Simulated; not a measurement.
# Li4Si2O6, r2SCAN: a self-consistent calculation at fixed positions

Program: an electronic-structure code (development build), plane waves with its own PAW datasets. The cell is a slab in vacuum. It was generated, and needn't be a real material.

## Input

Lengths are in Å, energies in eV and positions fractional. Keys for the starting density, mixing and convergence are left out.

```yaml
crystal:
  lattice:
    - [5.536049, 0.0, 0.0]
    - [-0.000136, 4.740741, 0.0]
    - [0.0, 0.0, 15.938539]
  atoms:
    - { symbol: Li, position: [0.927569, 0.031352, 0.249224] }
    - { symbol: Li, position: [0.268391, 0.489668, 0.230589] }
    - { symbol: Li, position: [0.440271, 0.986981, 0.147531] }
    - { symbol: Li, position: [0.292838, 0.494667, 0.040512] }
    - { symbol: Si, position: [0.75358, 0.508565, 0.140893] }
    - { symbol: Si, position: [0.935911, 0.013461, 0.049005] }
    - { symbol: O, position: [0.928446, 0.596002, 0.224286] }
    - { symbol: O, position: [0.28331, 0.076552, 0.256537] }
    - { symbol: O, position: [0.474236, 0.5951, 0.137455] }
    - { symbol: O, position: [0.209038, 0.075827, 0.0453] }
    - { symbol: O, position: [0.788053, 0.175762, 0.122251] }
    - { symbol: O, position: [0.900822, 0.634881, 0.053964] }
kpoints:
  mp_grid: { grid: [3, 4, 1], shift: [0.5, 0.5, 0.0] }
magnetization:
  spin_polarized: false
scf:
  occupations: { method: fermi_dirac }
  lower_state_search: "off"
hamiltonian:
  pseudopotentials: { kind: paw }
  xc: r2scan
basis:
  ecutwfc: 500
```

## Result

- Free energy: -5518.2534 eV per cell, -459.8544 eV per atom (its zero depends on the PAW datasets)
- Energy extrapolated to zero smearing: -5518.1326 eV per cell
- Valence electrons: 56
- k-points at the start of the run: 6
- Spin: not polarised

Electrons near each atom are the smooth valence density's integral over a sphere (radii in Å: Li 1.40, Si 1.40, O 0.95). The spheres may overlap, only waves up to 11 Å⁻¹ are summed, and the values aren't ionic charges.

| Atom | Electrons |
|---|---|
| Li 1 | 2.81 |
| Li 2 | 3.27 |
| Li 3 | 3.41 |
| Li 4 | 2.98 |
| Si 5 | 6.85 |
| Si 6 | 5.87 |
| O 7 | 5.74 |
| O 8 | 5.48 |
| O 9 | 5.89 |
| O 10 | 5.84 |
| O 11 | 6.02 |
| O 12 | 5.83 |

Long-wave Fourier components of the smooth valence density, as its integral over the cell times exp(-iG·r), in electrons:

| h k l | d, Å | Re | Im |
|---|---|---|---|
| 0 0 1 | 15.938 | 31.0 | -37.2 |
| 0 0 2 | 7.969 | -4.53 | -29.2 |
| 1 0 0 | 5.536 | 7.01 | -2.07 |
| 0 0 3 | 5.313 | -5.94 | -6.31 |
| 1 0 1 | 5.230 | 2.86 | -1.89 |
| 1 0 -1 | 5.230 | 5.20 | 4.15 |
| 0 1 0 | 4.741 | -0.47 | -0.12 |
| 1 0 2 | 4.547 | 6.42 | 1.47 |
| 1 0 -2 | 4.547 | -2.88 | 1.18 |
| 0 1 1 | 4.544 | -1.41 | 1.48 |
| 0 1 -1 | 4.544 | -1.04 | -0.48 |
| 0 1 2 | 4.074 | 1.59 | 3.89 |
| 0 1 -2 | 4.074 | 0.07 | -3.43 |
| 0 0 4 | 3.985 | 4.88 | -6.74 |

This state isn't known to be the ground state.
